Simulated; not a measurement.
# Cd2Ni4O8, a composed functional: a self-consistent calculation at fixed positions

Program: an electronic-structure code (development build), plane waves with its own PAW datasets. The cell is a known structure type with other elements put in, at an estimated volume. It was generated, and needn't be a real material.

## Input

Lengths are in Å, energies in eV and positions fractional. Keys for the starting density, mixing and convergence are left out.

```yaml
crystal:
  lattice:
    - [0.0, 4.17683576, 4.17683576]
    - [4.17683576, 0.0, 4.17683576]
    - [4.17683576, 4.17683576, 0.0]
  atoms:
    - { symbol: Cd, position: [0.0, 0.0, 0.0] }
    - { symbol: Cd, position: [0.25, 0.25, 0.25] }
    - { symbol: Ni, position: [0.625, 0.625, 0.625] }
    - { symbol: Ni, position: [0.125, 0.625, 0.625] }
    - { symbol: Ni, position: [0.625, 0.625, 0.125] }
    - { symbol: Ni, position: [0.625, 0.125, 0.625] }
    - { symbol: O, position: [0.385, 0.385, 0.385] }
    - { symbol: O, position: [0.405, 0.865, 0.865] }
    - { symbol: O, position: [0.385, 0.385, 0.845] }
    - { symbol: O, position: [0.865, 0.405, 0.865] }
    - { symbol: O, position: [0.845, 0.385, 0.385] }
    - { symbol: O, position: [0.865, 0.865, 0.865] }
    - { symbol: O, position: [0.385, 0.845, 0.385] }
    - { symbol: O, position: [0.865, 0.865, 0.405] }
kpoints:
  mp_grid: { grid: [4, 4, 4], shift: [0.0, 0.0, 0.0] }
magnetization:
  spin_polarized: false
scf:
  occupations: { method: gaussian, width: 0.0261 }
  lower_state_search: "off"
hamiltonian:
  pseudopotentials: { kind: paw }
  xc: { exchange: r2scan, correlation: pbe }
basis:
  ecutwfc: 500
```

## Result

- Free energy: -44454.2707 eV per cell, -3175.3051 eV per atom (its zero depends on the PAW datasets)
- Energy extrapolated to zero smearing: -44454.2696 eV per cell
- Valence electrons: 160
- k-points at the start of the run: 8
- Spin: not polarised

Electrons near each atom are the smooth valence density's integral over a sphere (radii in Å: Cd 1.40, Ni 1.38, O 0.95). The spheres may overlap, only waves up to 11 Å⁻¹ are summed, and the values aren't ionic charges.

| Atom | Electrons |
|---|---|
| Cd 1 | 19.52 |
| Cd 2 | 19.52 |
| Ni 3 | 18.01 |
| Ni 4 | 18.01 |
| Ni 5 | 18.01 |
| Ni 6 | 18.01 |
| O 7 | 5.72 |
| O 8 | 5.72 |
| O 9 | 5.72 |
| O 10 | 5.72 |
| O 11 | 5.72 |
| O 12 | 5.72 |
| O 13 | 5.72 |
| O 14 | 5.72 |

Long-wave Fourier components of the smooth valence density, as its integral over the cell times exp(-iG·r), in electrons:

| h k l | d, Å | Re | Im |
|---|---|---|---|
| 0 0 1 | 4.823 | -8.41 | 8.41 |
| 0 1 0 | 4.823 | -8.41 | 8.41 |
| 1 0 0 | 4.823 | -8.41 | 8.41 |
| 1 1 1 | 4.823 | -8.41 | -8.41 |
| 0 1 -1 | 2.954 | 27.2 | 0.00 |
| 1 0 -1 | 2.954 | 27.2 | 0.00 |
| 1 1 2 | 2.954 | 27.2 | 0.00 |
| 1 2 1 | 2.954 | 27.2 | 0.00 |
| 1 -1 0 | 2.954 | 27.2 | 0.00 |
| 2 1 1 | 2.954 | 27.2 | 0.00 |
| 0 1 2 | 2.519 | 28.5 | 28.5 |
| 0 2 1 | 2.519 | 28.5 | 28.5 |
| 1 0 2 | 2.519 | 28.5 | 28.5 |
| 1 1 -1 | 2.519 | 28.5 | -28.5 |

This state isn't known to be the ground state.
